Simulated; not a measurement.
# HfLi2F6, a composed functional: a self-consistent calculation at fixed positions

Program: an electronic-structure code (development build), plane waves with its own PAW datasets. The cell is a slab in vacuum. It was generated, and needn't be a real material.

## Input

Lengths are in Å, energies in eV and positions fractional. Keys for the starting density, mixing and convergence are left out.

```yaml
crystal:
  lattice:
    - [4.940232, 0.0, 0.0]
    - [2.4694, 4.275687, 0.0]
    - [0.0, 0.0, 20.14736628]
  atoms:
    - { symbol: Hf, position: [0.998542, 0.005288, 0.42189137] }
    - { symbol: Li, position: [0.364899, 0.323274, 0.53583395] }
    - { symbol: Li, position: [0.649208, 0.694362, 0.52121784] }
    - { symbol: F, position: [0.032296, 0.341082, 0.46497577] }
    - { symbol: F, position: [0.658694, 0.007917, 0.47747366] }
    - { symbol: F, position: [0.345604, 0.641654, 0.47243299] }
    - { symbol: F, position: [0.646992, 0.344717, 0.57768246] }
    - { symbol: F, position: [0.309028, 0.00912, 0.57281936] }
    - { symbol: F, position: [0.012854, 0.649572, 0.57810863] }
kpoints:
  mp_grid: { grid: [4, 4, 1], shift: [0.0, 0.0, 0.0] }
magnetization:
  spin_polarized: false
scf:
  occupations: { method: fermi_dirac }
  lower_state_search: "off"
hamiltonian:
  pseudopotentials: { kind: paw }
  xc: { exchange: rpbe, correlation: vwn5 }
efield:
  axis: 3
  dipole_correction: true
basis:
  ecutwfc: 420
```

## Result

- Free energy: -21156.2302 eV per cell, -2350.6922 eV per atom (its zero depends on the PAW datasets)
- Energy extrapolated to zero smearing: -21156.0741 eV per cell
- Valence electrons: 74
- k-points at the start of the run: 10
- Spin: not polarised

Electrons near each atom are the smooth valence density's integral over a sphere (radii in Å: Hf 1.40, Li 1.40, F 0.96). The spheres may overlap, only waves up to 11 Å⁻¹ are summed, and the values aren't ionic charges.

| Atom | Electrons |
|---|---|
| Hf 1 | 23.92 |
| Li 2 | 4.83 |
| Li 3 | 3.92 |
| F 4 | 6.75 |
| F 5 | 6.76 |
| F 6 | 6.74 |
| F 7 | 6.58 |
| F 8 | 6.57 |
| F 9 | 6.53 |

Long-wave Fourier components of the smooth valence density, as its integral over the cell times exp(-iG·r), in electrons:

| h k l | d, Å | Re | Im |
|---|---|---|---|
| 0 0 1 | 20.147 | -67.4 | -4.88 |
| 0 0 2 | 10.074 | 49.8 | 8.49 |
| 0 0 3 | 6.716 | -26.3 | -10.4 |
| 0 0 4 | 5.037 | 3.12 | 11.1 |
| 1 0 0 | 4.278 | 17.2 | -2.22 |
| 1 1 0 | 4.277 | 17.7 | 1.13 |
| 0 1 0 | 4.276 | 16.8 | -1.80 |
| 1 0 1 | 4.185 | -14.3 | -8.12 |
| 1 0 -1 | 4.185 | -14.8 | 12.3 |
| 1 1 1 | 4.184 | -15.8 | -10.5 |
| 1 1 -1 | 4.184 | -14.4 | 8.31 |
| 0 1 1 | 4.183 | -14.9 | -8.45 |
| 0 1 -1 | 4.183 | -14.3 | 11.6 |
| 0 0 5 | 4.029 | 14.8 | -11.0 |

This state isn't known to be the ground state.
